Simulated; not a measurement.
# Tb4Se3N2, PBE: a self-consistent calculation at fixed positions

Program: an electronic-structure code (development build), plane waves with its own PAW datasets. The cell is strained, with displaced atoms. It was generated, and needn't be a real material.

## Input

Lengths are in Å, energies in eV and positions fractional. Keys for the starting density, mixing and convergence are left out.

```yaml
crystal:
  lattice:
    - [0.003705, 3.884985, -0.004029]
    - [6.576353, -1.936227, 0.022022]
    - [0.010765, 1.950574, -7.747369]
  atoms:
    - { symbol: Tb, position: [0.108725, 0.855086, 0.632685] }
    - { symbol: Tb, position: [0.874071, 0.124387, 0.351583] }
    - { symbol: Se, position: [0.007088, 0.001538, 0.98639] }
    - { symbol: "N", position: [0.276317, 0.943897, 0.359313] }
    - { symbol: "N", position: [0.717147, 0.060671, 0.647952] }
    - { symbol: Se, position: [0.392772, 0.563384, 0.782242] }
    - { symbol: Se, position: [0.602123, 0.437517, 0.239491] }
    - { symbol: Tb, position: [0.294713, 0.722998, 0.149732] }
    - { symbol: Tb, position: [0.730098, 0.256105, 0.849569] }
kpoints:
  mp_grid: { grid: [5, 3, 3], shift: [0.5, 0.0, 0.0] }
magnetization:
  spin_polarized: false
scf:
  occupations: { method: fermi_dirac }
  lower_state_search: "off"
hamiltonian:
  pseudopotentials: { kind: paw }
  xc: pbe
basis:
  ecutwfc: 420
```

## Result

- Free energy: -56944.4124 eV per cell, -6327.1569 eV per atom (its zero depends on the PAW datasets)
- Energy extrapolated to zero smearing: -56942.9400 eV per cell
- Valence electrons: 134
- k-points at the start of the run: 23
- Spin: not polarised

Electrons near each atom are the smooth valence density's integral over a sphere (radii in Å: Tb 1.40, Se 1.40, N 1.02). The spheres may overlap, only waves up to 11 Å⁻¹ are summed, and the values aren't ionic charges.

| Atom | Electrons |
|---|---|
| Tb 1 | 17.00 |
| Tb 2 | 17.00 |
| Se 3 | 15.20 |
| N 4 | 4.89 |
| N 5 | 4.87 |
| Se 6 | 15.11 |
| Se 7 | 15.10 |
| Tb 8 | 16.97 |
| Tb 9 | 17.13 |

Long-wave Fourier components of the smooth valence density, as its integral over the cell times exp(-iG·r), in electrons:

| h k l | d, Å | Re | Im |
|---|---|---|---|
| 0 0 1 | 7.745 | 11.5 | 0.12 |
| 0 1 0 | 6.578 | 15.1 | 0.99 |
| 0 1 -1 | 5.019 | -8.71 | -2.52 |
| 0 1 1 | 5.009 | -10.6 | 0.19 |
| 0 0 2 | 3.873 | -27.5 | 4.99 |
| 1 0 1 | 3.626 | -3.58 | 1.86 |
| 1 0 0 | 3.623 | 5.53 | 0.58 |
| 1 -1 1 | 3.623 | 2.27 | 3.56 |
| 1 -1 0 | 3.619 | -5.14 | 3.26 |
| 0 1 -2 | 3.340 | -9.09 | 0.31 |
| 0 1 2 | 3.334 | 64.8 | 3.76 |
| 0 2 0 | 3.289 | 6.49 | -4.05 |
| 0 2 -1 | 3.030 | 0.77 | -1.63 |
| 0 2 1 | 3.025 | -4.21 | -5.84 |

This state isn't known to be the ground state.
